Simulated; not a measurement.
# VF3K, a composed functional: a self-consistent calculation at fixed positions

Program: an electronic-structure code (development build), plane waves with its own PAW datasets. The cell is strained, with displaced atoms. It was generated, and needn't be a real material.

## Input

Lengths are in Å, energies in eV and positions fractional. Keys for the starting density, mixing and convergence are left out.

```yaml
crystal:
  lattice:
    - [4.161031, 0.0061, -0.003005]
    - [0.0061, 4.158999, 0.016884]
    - [-0.003005, 0.016884, 4.144297]
  atoms:
    - { symbol: V, position: [0.497251, 0.484766, 0.507564], spin: 2.0 }
    - { symbol: F, position: [0.5086, 0.4917, 0.009877] }
    - { symbol: F, position: [0.004287, 0.493274, 0.510232] }
    - { symbol: F, position: [0.506986, 0.982711, 0.4831] }
    - { symbol: K, position: [0.000453, 0.997309, 0.003587] }
kpoints:
  mp_grid: { grid: [4, 4, 4], shift: [0, 0, 0] }
magnetization:
  spin_polarized: true
scf:
  occupations: { method: fermi_dirac }
hamiltonian:
  pseudopotentials: { kind: paw }
  xc:
    exchange: pbe
    correlation: pbe
    exx: { coeff: 0.451, omega: 0.119 }
basis:
  ecutwfc: 420
```

## Result

- Free energy: -6882.0790 eV per cell, -1376.4158 eV per atom (its zero depends on the PAW datasets)
- Energy extrapolated to zero smearing: -6882.0790 eV per cell
- Valence electrons: 43
- k-points at the start of the run: 36
- Spin: collinear
- Total spin moment of the cell: about 3.0 μB

Electrons near each atom are the smooth valence density's integral over a sphere (radii in Å: V 1.40, F 0.96, K 1.40). The spheres may overlap, only waves up to 11 Å⁻¹ are summed, and the values aren't ionic charges. The spin moments are the program's own, from other spheres that don't overlap.

| Atom | Electrons | Spin moment, μB |
|---|---|---|
| V 1 | 12.24 | 2.29 |
| F 2 | 6.81 | 0.03 |
| F 3 | 6.81 | 0.02 |
| F 4 | 6.80 | 0.02 |
| K 5 | 7.82 | 0.00 |

Long-wave Fourier components of the smooth valence density, as its integral over the cell times exp(-iG·r), in electrons:

| h k l | d, Å | Re | Im |
|---|---|---|---|
| 1 0 0 | 4.161 | -9.88 | 0.26 |
| 0 1 0 | 4.159 | -9.88 | -0.75 |
| 0 0 1 | 4.144 | -9.84 | -0.33 |
| 0 1 1 | 2.948 | 7.85 | -0.88 |
| 1 1 0 | 2.946 | 7.69 | 0.56 |
| 1 0 -1 | 2.938 | 7.64 | -0.44 |
| 1 -1 0 | 2.937 | 7.73 | -0.11 |
| 1 0 1 | 2.934 | 7.75 | 1.12 |
| 0 1 -1 | 2.924 | 7.59 | 1.32 |
| 1 1 1 | 2.406 | 11.2 | -0.23 |
| 1 -1 -1 | 2.404 | 11.1 | -1.24 |
| 1 1 -1 | 2.396 | 11.3 | -0.53 |
| 1 -1 1 | 2.389 | 11.2 | -0.94 |
| 2 0 0 | 2.080 | 21.9 | -0.86 |

This state isn't known to be the ground state.
